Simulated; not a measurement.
# P8Pa6, a composed functional: a self-consistent calculation at fixed positions

Program: an electronic-structure code (development build), plane waves with its own PAW datasets. The cell matches entry 1539336 of the Crystallography Open Database, at 1.034 times its volume per atom.

## Input

Lengths are in Å, energies in eV and positions fractional. Keys for the starting density, mixing and convergence are left out.

```yaml
crystal:
  lattice:
    - [-4.167496, 4.167496, 4.167496]
    - [4.167496, -4.167496, 4.167496]
    - [4.167496, 4.167496, -4.167496]
  atoms:
    - { symbol: P, position: [0.166, 0.166, 0.166] }
    - { symbol: P, position: [0.834, 0.5, 0.0] }
    - { symbol: P, position: [0.5, 0.0, 0.334] }
    - { symbol: P, position: [0.0, 0.834, 0.5] }
    - { symbol: P, position: [0.334, 0.5, 0.0] }
    - { symbol: P, position: [0.666, 0.666, 0.666] }
    - { symbol: P, position: [0.0, 0.334, 0.5] }
    - { symbol: P, position: [0.5, 0.0, 0.834] }
    - { symbol: Pa, position: [0.25, 0.625, 0.375] }
    - { symbol: Pa, position: [0.375, 0.25, 0.625] }
    - { symbol: Pa, position: [0.75, 0.875, 0.125] }
    - { symbol: Pa, position: [0.125, 0.75, 0.875] }
    - { symbol: Pa, position: [0.625, 0.375, 0.25] }
    - { symbol: Pa, position: [0.875, 0.125, 0.75] }
kpoints:
  mp_grid: { grid: [3, 3, 3], shift: [0.5, 0.5, 0.5] }
magnetization:
  spin_polarized: false
scf:
  occupations: { method: fermi_dirac }
  lower_state_search: "off"
hamiltonian:
  pseudopotentials: { kind: paw }
  xc: { exchange: b88, correlation: pbe }
basis:
  ecutwfc: 420
```

## Result

- Free energy: -88285.4248 eV per cell, -6306.1018 eV per atom (its zero depends on the PAW datasets)
- Energy extrapolated to zero smearing: -88285.1030 eV per cell
- Valence electrons: 118
- k-points at the start of the run: 4
- Spin: not polarised

Electrons near each atom are the smooth valence density's integral over a sphere (radii in Å: P 1.39, Pa 1.40). The spheres may overlap, only waves up to 11 Å⁻¹ are summed, and the values aren't ionic charges.

| Atom | Electrons |
|---|---|
| P 1 | 4.73 |
| P 2 | 4.73 |
| P 3 | 4.73 |
| P 4 | 4.73 |
| P 5 | 4.73 |
| P 6 | 4.73 |
| P 7 | 4.73 |
| P 8 | 4.73 |
| Pa 9 | 9.72 |
| Pa 10 | 9.72 |
| Pa 11 | 9.72 |
| Pa 12 | 9.72 |
| Pa 13 | 9.72 |
| Pa 14 | 9.72 |

Long-wave Fourier components of the smooth valence density, as the integral over the cell of the density times exp(-iG·r), in electrons:

| h k l | d, Å | Re | Im |
|---|---|---|---|
| 0 1 1 | 3.403 | 4.57 | 12.2 |
| 0 1 -2 | 3.403 | 4.57 | 12.2 |
| 0 2 -1 | 3.403 | -4.57 | 12.2 |
| 1 0 1 | 3.403 | 4.57 | 12.2 |
| 1 0 -2 | 3.403 | -4.57 | -12.2 |
| 1 1 0 | 3.403 | 4.57 | 12.2 |
| 1 1 -2 | 3.403 | -4.57 | -12.2 |
| 1 -2 0 | 3.403 | 4.57 | 12.2 |
| 1 -2 1 | 3.403 | -4.57 | -12.2 |
| 2 0 -1 | 3.403 | 4.57 | -12.2 |
| 2 -1 0 | 3.403 | -4.57 | 12.2 |
| 2 -1 -1 | 3.403 | -4.57 | 12.2 |
| 0 0 2 | 2.947 | -5.40 | 0.00 |
| 0 2 0 | 2.947 | -5.40 | 0.00 |

This state isn't known to be the ground state.
